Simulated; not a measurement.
# SrRh2, HSE06: a self-consistent calculation at fixed positions

Program: an electronic-structure code (development build), plane waves with its own PAW datasets. The cell is a known structure type with other elements put in, at an estimated volume. It was generated, and needn't be a real material.

## Input

Lengths are in Å, energies in eV and positions fractional. Keys for the starting density, mixing and convergence are left out.

```yaml
crystal:
  lattice:
    - [0.0, 2.942314, 2.942314]
    - [2.942314, 0.0, 2.942314]
    - [2.942314, 2.942314, 0.0]
  atoms:
    - { symbol: Sr, position: [0.0, 0.0, 0.0] }
    - { symbol: Rh, position: [0.25, 0.25, 0.25], spin: 1.0 }
    - { symbol: Rh, position: [0.75, 0.75, 0.75], spin: -1.0 }
kpoints:
  mp_grid: { grid: [5, 5, 5], shift: [0, 0, 0] }
magnetization:
  spin_polarized: true
scf:
  occupations: { method: fermi_dirac, width: 0.0263 }
hamiltonian:
  pseudopotentials: { kind: paw }
  xc: hse06
basis:
  ecutwfc: 420
```

## Result

- Free energy: -16352.4385 eV per cell, -5450.8128 eV per atom (its zero depends on the PAW datasets)
- Energy extrapolated to zero smearing: -16352.4369 eV per cell
- Valence electrons: 44
- k-points at the start of the run: 10
- Spin: collinear, with every site's spin moment under 0.01 μB

Electrons near each atom are the smooth valence density's integral over a sphere (radii in Å: Sr 1.40, Rh 1.40). The spheres may overlap, only waves up to 11 Å⁻¹ are summed, and the values aren't ionic charges.

| Atom | Electrons |
|---|---|
| Sr 1 | 8.99 |
| Rh 2 | 16.50 |
| Rh 3 | 16.50 |

Long-wave Fourier components of the smooth valence density, as its integral over the cell times exp(-iG·r), in electrons:

| h k l | d, Å | Re | Im |
|---|---|---|---|
| 0 0 1 | 3.397 | 5.34 | 0.00 |
| 0 1 0 | 3.397 | 5.34 | 0.00 |
| 1 0 0 | 3.397 | 5.34 | 0.00 |
| 1 1 1 | 3.397 | 5.34 | 0.00 |
| 0 1 1 | 2.942 | -16.7 | 0.00 |
| 1 0 1 | 2.942 | -16.7 | 0.00 |
| 1 1 0 | 2.942 | -16.7 | 0.00 |
| 0 1 -1 | 2.080 | 16.8 | 0.00 |
| 1 0 -1 | 2.080 | 16.8 | 0.00 |
| 1 1 2 | 2.080 | 16.8 | 0.00 |
| 1 2 1 | 2.080 | 16.8 | 0.00 |
| 1 -1 0 | 2.080 | 16.8 | 0.00 |
| 2 1 1 | 2.080 | 16.8 | 0.00 |
| 0 1 2 | 1.774 | 1.54 | 0.00 |

This state isn't known to be the ground state.
